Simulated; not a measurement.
# Sc2P2O8, r2SCAN: a self-consistent calculation at fixed positions

Program: an electronic-structure code (development build), plane waves with its own PAW datasets. The cell is strained, with displaced atoms. It was generated, and needn't be a real material.

## Input

Lengths are in Å, energies in eV and positions fractional. Keys for the starting density, mixing and convergence are left out.

```yaml
crystal:
  lattice:
    - [-3.310527, 3.169496, 2.878696]
    - [3.275827, -3.155456, 2.823385]
    - [3.20807, 3.053, -2.862763]
  atoms:
    - { symbol: Sc, position: [0.878222, 0.128285, 0.749606] }
    - { symbol: Sc, position: [0.120292, 0.876765, 0.24819] }
    - { symbol: P, position: [0.622374, 0.370203, 0.250649] }
    - { symbol: P, position: [0.38101, 0.62117, 0.745417] }
    - { symbol: O, position: [0.286647, 0.210703, 0.075431] }
    - { symbol: O, position: [0.204729, 0.636975, 0.93035] }
    - { symbol: O, position: [0.635062, 0.205008, 0.427658] }
    - { symbol: O, position: [0.217154, 0.277951, 0.578754] }
    - { symbol: O, position: [0.717593, 0.791983, 0.93041] }
    - { symbol: O, position: [0.797818, 0.724565, 0.431403] }
    - { symbol: O, position: [0.360678, 0.794121, 0.570395] }
    - { symbol: O, position: [0.787992, 0.354197, 0.058458] }
kpoints:
  mp_grid: { grid: [4, 4, 4], shift: [0.5, 0.5, 0.0] }
magnetization:
  spin_polarized: false
scf:
  occupations: { method: fermi_dirac, width: 0.0274 }
  lower_state_search: "off"
hamiltonian:
  pseudopotentials: { kind: paw }
  xc: r2scan
basis:
  ecutwfc: 500
```

## Result

- Free energy: -10363.7599 eV per cell, -863.6467 eV per atom (its zero depends on the PAW datasets)
- Energy extrapolated to zero smearing: -10363.7599 eV per cell
- Valence electrons: 80
- k-points at the start of the run: 32
- Spin: not polarised

Electrons near each atom are the smooth valence density's integral over a sphere (radii in Å: Sc 1.40, P 1.39, O 0.95). The spheres may overlap, only waves up to 11 Å⁻¹ are summed, and the values aren't ionic charges.

| Atom | Electrons |
|---|---|
| Sc 1 | 10.01 |
| Sc 2 | 10.03 |
| P 3 | 10.96 |
| P 4 | 10.96 |
| O 5 | 6.14 |
| O 6 | 5.96 |
| O 7 | 6.12 |
| O 8 | 6.07 |
| O 9 | 6.14 |
| O 10 | 6.01 |
| O 11 | 6.08 |
| O 12 | 5.97 |

Long-wave Fourier components of the smooth valence density, as the integral over the cell of the density times exp(-iG·r), in electrons:

| h k l | d, Å | Re | Im |
|---|---|---|---|
| 1 -1 0 | 4.562 | 0.20 | -0.49 |
| 0 0 1 | 4.417 | 0.24 | 0.42 |
| 1 0 -1 | 4.307 | 4.12 | 0.19 |
| 0 1 0 | 4.255 | 4.48 | -0.44 |
| 1 0 0 | 4.213 | 3.77 | -0.04 |
| 0 1 -1 | 4.193 | -4.64 | 0.30 |
| 1 -1 -1 | 3.240 | 23.2 | 0.49 |
| 1 -1 1 | 3.110 | -23.1 | 0.07 |
| 1 1 -1 | 2.851 | -0.74 | -0.10 |
| 2 -1 -1 | 2.608 | -3.76 | 0.49 |
| 1 -2 0 | 2.580 | 3.24 | -0.45 |
| 2 -1 0 | 2.552 | 2.54 | -0.40 |
| 1 0 -2 | 2.548 | 3.76 | 0.48 |
| 1 -2 1 | 2.532 | 2.76 | -0.66 |

This state isn't known to be the ground state.
